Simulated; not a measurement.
# Pt2F8, HSE06: a self-consistent calculation at fixed positions

Program: an electronic-structure code (development build), plane waves with its own PAW datasets. The cell is strained, with displaced atoms. It was generated, and needn't be a real material. It carries a charge of -2 e.

## Input

Lengths are in Å, energies in eV and positions fractional. Keys for the starting density, mixing and convergence are left out.

```yaml
crystal:
  lattice:
    - [-0.011597, 4.615326, 2.84198]
    - [0.009423, -4.641118, 2.883901]
    - [4.76825, 0.00204, -2.864766]
  atoms:
    - { symbol: Pt, position: [0.994401, 0.982976, 0.009035] }
    - { symbol: Pt, position: [0.773496, 0.261799, 0.505953] }
    - { symbol: F, position: [0.271896, 0.995073, 0.302381] }
    - { symbol: F, position: [0.681411, 0.963595, 0.679895] }
    - { symbol: F, position: [0.710711, 0.949477, 0.181974] }
    - { symbol: F, position: [0.752221, 0.533016, 0.806997] }
    - { symbol: F, position: [0.77407, 0.489975, 0.316566] }
    - { symbol: F, position: [0.182864, 0.455858, 0.671428] }
    - { symbol: F, position: [0.200276, 0.415675, 0.182065] }
    - { symbol: F, position: [0.229547, 0.013838, 0.808538] }
kpoints:
  mp_grid: { grid: [3, 3, 2], shift: [0, 0, 0] }
magnetization:
  spin_polarized: false
scf:
  occupations: { method: fermi_dirac }
hamiltonian:
  pseudopotentials: { kind: paw }
  xc: hse06
total_charge: -2
basis:
  ecutwfc: 420
```

## Result

The hybrid ran on the mesh above. Its free energy and density were then corrected to a 4×4×4 mesh, by adding the change that a PBE run showed between the two meshes.

- Free energy: -31489.9256 eV per cell, -3148.9926 eV per atom (its zero depends on the PAW datasets)
- Valence electrons: 94
- k-points at the start of the run: 10
- Spin: not polarised

Electrons near each atom are the smooth valence density's integral over a sphere (radii in Å: Pt 1.40, F 0.96). The spheres may overlap, only waves up to 11 Å⁻¹ are summed, and the values aren't ionic charges.

| Atom | Electrons |
|---|---|
| Pt 1 | 17.94 |
| Pt 2 | 18.07 |
| F 3 | 6.86 |
| F 4 | 6.79 |
| F 5 | 6.87 |
| F 6 | 6.86 |
| F 7 | 6.84 |
| F 8 | 6.90 |
| F 9 | 6.81 |
| F 10 | 6.81 |

Long-wave Fourier components of the smooth valence density, as the integral over the cell of the density times exp(-iG·r), in electrons:

| h k l | d, Å | Re | Im |
|---|---|---|---|
| 0 0 1 | 4.767 | -0.62 | -0.42 |
| 1 -1 0 | 4.628 | -0.23 | 0.18 |
| 0 1 0 | 4.354 | 13.2 | -13.2 |
| 0 1 -1 | 4.348 | 16.8 | 16.2 |
| 1 0 -1 | 4.328 | 12.5 | -12.9 |
| 1 0 0 | 4.317 | 16.9 | 14.0 |
| 1 -1 -1 | 3.328 | 26.2 | -1.81 |
| 1 -1 1 | 3.313 | 26.5 | -2.12 |
| 1 1 -1 | 2.863 | 0.24 | 3.36 |
| 0 1 1 | 2.667 | 10.1 | 9.74 |
| 0 1 -2 | 2.663 | 9.26 | -6.61 |
| 1 0 -2 | 2.662 | 10.5 | 10.8 |
| 1 0 1 | 2.655 | 7.79 | -9.53 |
| 1 -2 0 | 2.624 | 7.11 | -10.4 |

This state isn't known to be the ground state.
